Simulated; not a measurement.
# Yb2Se2, PBE: a self-consistent calculation at fixed positions

Program: an electronic-structure code (development build), plane waves with its own PAW datasets. The cell matches entry 1010894 of the Crystallography Open Database, at 1.015 times its volume per atom.

## Input

Lengths are in Å, energies in eV and positions fractional. Keys for the starting density, mixing and convergence are left out.

```yaml
crystal:
  lattice:
    - [0.0, 2.94848423, 2.94848423]
    - [5.89696847, 0.0, 5.89696847]
    - [2.94848423, 2.94848423, 0.0]
  atoms:
    - { symbol: Yb, position: [0.0, 0.0, 0.0] }
    - { symbol: Yb, position: [0.0, 0.5, 0.0] }
    - { symbol: Se, position: [0.5, 0.25, 0.5] }
    - { symbol: Se, position: [0.5, 0.75, 0.5] }
kpoints:
  mp_grid: { grid: [5, 3, 5], shift: [0.0, 0.0, 0.0] }
magnetization:
  spin_polarized: true
scf:
  occupations: { method: fermi_dirac }
hamiltonian:
  pseudopotentials: { kind: paw }
  xc: pbe
basis:
  ecutwfc: 420
```

## Result

- Free energy: -38535.9726 eV per cell, -9633.9931 eV per atom (its zero depends on the PAW datasets)
- Energy extrapolated to zero smearing: -38535.9080 eV per cell
- Valence electrons: 80
- k-points at the start of the run: 24
- Spin: collinear, with every site's spin moment under 0.01 μB

Electrons near each atom are the smooth valence density's integral over a sphere (radii in Å: Yb 1.40, Se 1.40). The spheres may overlap, only waves up to 11 Å⁻¹ are summed, and the values aren't ionic charges.

| Atom | Electrons |
|---|---|
| Yb 1 | 22.07 |
| Yb 2 | 22.07 |
| Se 3 | 15.15 |
| Se 4 | 15.15 |

Long-wave Fourier components of the smooth valence density, as its integral over the cell times exp(-iG·r), in electrons:

| h k l | d, Å | Re | Im |
|---|---|---|---|
| 0 2 0 | 3.405 | 11.6 | 0.00 |
| 0 0 1 | 3.405 | 11.6 | 0.00 |
| 1 2 1 | 3.405 | 11.6 | 0.00 |
| 1 0 0 | 3.405 | 11.6 | 0.00 |
| 0 2 1 | 2.949 | 54.2 | 0.00 |
| 1 0 1 | 2.949 | 54.2 | 0.00 |
| 1 2 0 | 2.949 | 54.2 | 0.00 |
| 0 2 -1 | 2.085 | 41.1 | 0.00 |
| 1 4 1 | 2.085 | 41.1 | 0.00 |
| 1 -2 0 | 2.085 | 41.1 | 0.00 |
| 1 2 2 | 2.085 | 41.1 | 0.00 |
| 2 2 1 | 2.085 | 41.1 | 0.00 |
| 1 0 -1 | 2.085 | 41.1 | 0.00 |
| 0 4 1 | 1.778 | 7.21 | 0.00 |

This state isn't known to be the ground state.
